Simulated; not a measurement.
# Rb2I6Pd, RPBE with spin-orbit coupling: a self-consistent calculation at fixed positions

Program: an electronic-structure code (development build), plane waves with its own PAW datasets. The cell is a known structure type with other elements put in, at an estimated volume. It was generated, and needn't be a real material.

## Input

Lengths are in Å, energies in eV and positions fractional. Keys for the starting density, mixing and convergence are left out.

```yaml
crystal:
  lattice:
    - [0.0, 5.608486, 5.608486]
    - [5.608486, 0.0, 5.608486]
    - [5.608486, 5.608486, 0.0]
  atoms:
    - { symbol: Rb, position: [0.25, 0.25, 0.25] }
    - { symbol: Rb, position: [0.75, 0.75, 0.75] }
    - { symbol: I, position: [0.2392, 0.2392, 0.7608] }
    - { symbol: I, position: [0.7608, 0.7608, 0.2392] }
    - { symbol: I, position: [0.7608, 0.2392, 0.2392] }
    - { symbol: I, position: [0.2392, 0.7608, 0.7608] }
    - { symbol: I, position: [0.2392, 0.7608, 0.2392] }
    - { symbol: I, position: [0.7608, 0.2392, 0.7608] }
    - { symbol: Pd, position: [0.0, 0.0, 0.0] }
kpoints:
  mp_grid: { grid: [3, 3, 3], shift: [0.0, 0.0, 0.0] }
magnetization:
  noncollinear: true
  spin_orbit: true
scf:
  occupations: { method: methfessel_paxton, width: 0.063 }
hamiltonian:
  pseudopotentials: { kind: paw_fr }
  xc: rpbe
basis:
  ecutwfc: 420
```

## Result

- Free energy: -58688.9104 eV per cell, -6520.9900 eV per atom (its zero depends on the PAW datasets)
- Energy extrapolated to zero smearing: -58688.9105 eV per cell
- Valence electrons: 138
- k-points at the start of the run: 4
- Spin: spinor wavefunctions, with every site's spin moment under 0.01 μB

Electrons near each atom are the smooth valence density's integral over a sphere (radii in Å: Rb 1.40, I 1.40, Pd 1.40). The spheres may overlap, only waves up to 11 Å⁻¹ are summed, and the values aren't ionic charges.

| Atom | Electrons |
|---|---|
| Rb 1 | 7.45 |
| Rb 2 | 7.45 |
| I 3 | 15.11 |
| I 4 | 15.11 |
| I 5 | 15.11 |
| I 6 | 15.11 |
| I 7 | 15.11 |
| I 8 | 15.11 |
| Pd 9 | 17.31 |

Long-wave Fourier components of the smooth valence density, as its integral over the cell times exp(-iG·r), in electrons:

| h k l | d, Å | Re | Im |
|---|---|---|---|
| 0 0 1 | 6.476 | 22.3 | 0.00 |
| 0 1 0 | 6.476 | 22.3 | 0.00 |
| 1 0 0 | 6.476 | 22.3 | 0.00 |
| 1 1 1 | 6.476 | 22.3 | 0.00 |
| 0 1 1 | 5.609 | 30.9 | 0.00 |
| 1 0 1 | 5.609 | 30.9 | 0.00 |
| 1 1 0 | 5.609 | 30.9 | 0.00 |
| 0 1 -1 | 3.966 | 0.29 | 0.00 |
| 1 0 -1 | 3.966 | 0.29 | 0.00 |
| 1 1 2 | 3.966 | 0.29 | 0.00 |
| 1 2 1 | 3.966 | 0.29 | 0.00 |
| 1 -1 0 | 3.966 | 0.29 | 0.00 |
| 2 1 1 | 3.966 | 0.29 | 0.00 |
| 0 1 2 | 3.382 | 11.1 | 0.00 |

This state isn't known to be the ground state.
